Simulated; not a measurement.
# Ho2Ni4, PBE +U: a self-consistent calculation at fixed positions

Program: an electronic-structure code (development build), plane waves with its own PAW datasets. The cell matches entry 1538295 of the Crystallography Open Database, at 0.984 times its volume per atom.

## Input

Lengths are in Å, energies in eV and positions fractional. Keys for the starting density, mixing and convergence are left out.

```yaml
crystal:
  lattice:
    - [0.0, 3.54623366, 3.54623366]
    - [3.54623366, 0.0, 3.54623366]
    - [3.54623366, 3.54623366, 0.0]
  atoms:
    - { symbol: Ho, position: [0.0, 0.0, 0.0], spin: 4.0 }
    - { symbol: Ho, position: [0.25, 0.25, 0.25], spin: -4.0 }
    - { symbol: Ni, position: [0.625, 0.625, 0.625], spin: 2.0 }
    - { symbol: Ni, position: [0.125, 0.625, 0.625], spin: -2.0 }
    - { symbol: Ni, position: [0.625, 0.625, 0.125], spin: 2.0 }
    - { symbol: Ni, position: [0.625, 0.125, 0.625], spin: -2.0 }
kpoints:
  mp_grid: { grid: [5, 5, 5], shift: [0.0, 0.0, 0.0] }
magnetization:
  spin_polarized: true
scf:
  occupations: { method: methfessel_paxton, width: 0.041 }
hamiltonian:
  pseudopotentials: { kind: paw }
  xc: pbe
  hubbard:
    projectors: all-electron-ortho-atomic
    sites:
      - { species: Ho, l: f, u_eff: 2.5 }
      - { species: Ni, l: d, u_eff: 2.35 }
basis:
  ecutwfc: 420
```

## Result

- Free energy: -45994.4649 eV per cell, -7665.7441 eV per atom (its zero depends on the PAW datasets)
- Energy extrapolated to zero smearing: -45994.4651 eV per cell
- Valence electrons: 114
- k-points at the start of the run: 63 (the crystal's symmetry wasn't imposed)
- Spin: collinear
- Total spin moment of the cell: about 0.0 μB

Electrons near each atom are the smooth valence density's integral over a sphere (radii in Å: Ho 1.40, Ni 1.38). The spheres may overlap, only waves up to 11 Å⁻¹ are summed, and the values aren't ionic charges. The spin moments are the program's own, from other spheres that don't overlap.

| Atom | Electrons | Spin moment, μB |
|---|---|---|
| Ho 1 | 18.87 | 3.92 |
| Ho 2 | 18.87 | -3.92 |
| Ni 3 | 17.84 | -0.01 |
| Ni 4 | 17.84 | 0.01 |
| Ni 5 | 17.84 | 0.00 |
| Ni 6 | 17.84 | 0.00 |

Long-wave Fourier components of the smooth valence density, as its integral over the cell times exp(-iG·r), in electrons:

| h k l | d, Å | Re | Im |
|---|---|---|---|
| 0 0 1 | 4.095 | -5.75 | 5.75 |
| 0 1 0 | 4.095 | -5.76 | 5.76 |
| 1 0 0 | 4.095 | -5.75 | 5.76 |
| 1 1 1 | 4.095 | -5.76 | -5.75 |
| 1 2 1 | 2.508 | 23.3 | 0.00 |
| 2 1 1 | 2.508 | 23.3 | 0.00 |
| 0 1 -1 | 2.508 | 23.3 | 0.00 |
| 1 0 -1 | 2.508 | 23.3 | 0.00 |
| 1 1 2 | 2.508 | 23.3 | 0.00 |
| 1 -1 0 | 2.508 | 23.3 | 0.00 |
| 0 1 2 | 2.139 | 25.7 | 25.7 |
| 0 2 1 | 2.139 | 25.7 | 25.7 |
| 1 0 2 | 2.139 | 25.7 | 25.7 |
| 1 1 -1 | 2.139 | 25.7 | -25.7 |

This state isn't known to be the ground state. An open f shell has many self-consistent states, and a run often ends in a higher one.
